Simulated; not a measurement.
# Ir2Ba2O6, a composed functional: a self-consistent calculation at fixed positions

Program: an electronic-structure code (development build), plane waves with its own PAW datasets. The cell is a slab in vacuum. It was generated, and needn't be a real material.

## Input

Lengths are in Å, energies in eV and positions fractional. Keys for the starting density, mixing and convergence are left out.

```yaml
crystal:
  lattice:
    - [6.028978, 0.0, 0.0]
    - [3.069468, 5.036335, 0.0]
    - [0.0, 0.0, 20.53516506]
  atoms:
    - { symbol: Ir, position: [0.732308, 0.757031, 0.47439448] }
    - { symbol: Ir, position: [0.386692, 0.433392, 0.58607589] }
    - { symbol: Ba, position: [0.414618, 0.415048, 0.41392411] }
    - { symbol: Ba, position: [0.060857, 0.100727, 0.53159168] }
    - { symbol: O, position: [0.917758, 0.910505, 0.41744012] }
    - { symbol: O, position: [0.558333, 0.599645, 0.52882426] }
    - { symbol: O, position: [0.914247, 0.430764, 0.41731117] }
    - { symbol: O, position: [0.553586, 0.092467, 0.53262915] }
    - { symbol: O, position: [0.431366, 0.902878, 0.41612968] }
    - { symbol: O, position: [0.054437, 0.590085, 0.5313028] }
kpoints:
  mp_grid: { grid: [4, 4, 1], shift: [0.0, 0.5, 0.0] }
magnetization:
  spin_polarized: false
scf:
  occupations: { method: fermi_dirac }
  lower_state_search: "off"
hamiltonian:
  pseudopotentials: { kind: paw }
  xc: { exchange: r2scan, correlation: pbesol }
efield:
  axis: 3
  dipole_correction: true
basis:
  ecutwfc: 500
```

## Result

- Free energy: -39286.3242 eV per cell, -3928.6324 eV per atom (its zero depends on the PAW datasets)
- Energy extrapolated to zero smearing: -39286.1241 eV per cell
- Valence electrons: 90
- k-points at the start of the run: 8
- Spin: not polarised

Electrons near each atom are the smooth valence density's integral over a sphere (radii in Å: Ir 1.40, Ba 1.40, O 0.95). The spheres may overlap, only waves up to 11 Å⁻¹ are summed, and the values aren't ionic charges.

| Atom | Electrons |
|---|---|
| Ir 1 | 16.08 |
| Ir 2 | 15.72 |
| Ba 3 | 7.30 |
| Ba 4 | 7.32 |
| O 5 | 5.50 |
| O 6 | 5.64 |
| O 7 | 5.53 |
| O 8 | 5.65 |
| O 9 | 5.56 |
| O 10 | 5.66 |

Long-wave Fourier components of the smooth valence density, as its integral over the cell times exp(-iG·r), in electrons:

| h k l | d, Å | Re | Im |
|---|---|---|---|
| 0 0 1 | 20.535 | -81.9 | -2.67 |
| 0 0 2 | 10.268 | 60.6 | 4.05 |
| 0 0 3 | 6.845 | -33.1 | -3.30 |
| 1 1 0 | 5.198 | -8.36 | 11.4 |
| 1 0 0 | 5.148 | -12.1 | 4.15 |
| 0 0 4 | 5.134 | 7.69 | 0.43 |
| 1 1 1 | 5.039 | 3.04 | -4.28 |
| 1 1 -1 | 5.039 | 14.8 | -14.4 |
| 0 1 0 | 5.036 | -12.5 | 7.98 |
| 1 0 1 | 4.994 | 17.1 | -9.81 |
| 1 0 -1 | 4.994 | 3.49 | -0.77 |
| 0 1 1 | 4.891 | 15.9 | -14.3 |
| 0 1 -1 | 4.891 | 5.06 | -2.77 |
| 1 1 2 | 4.638 | -0.32 | -4.89 |

This state isn't known to be the ground state.
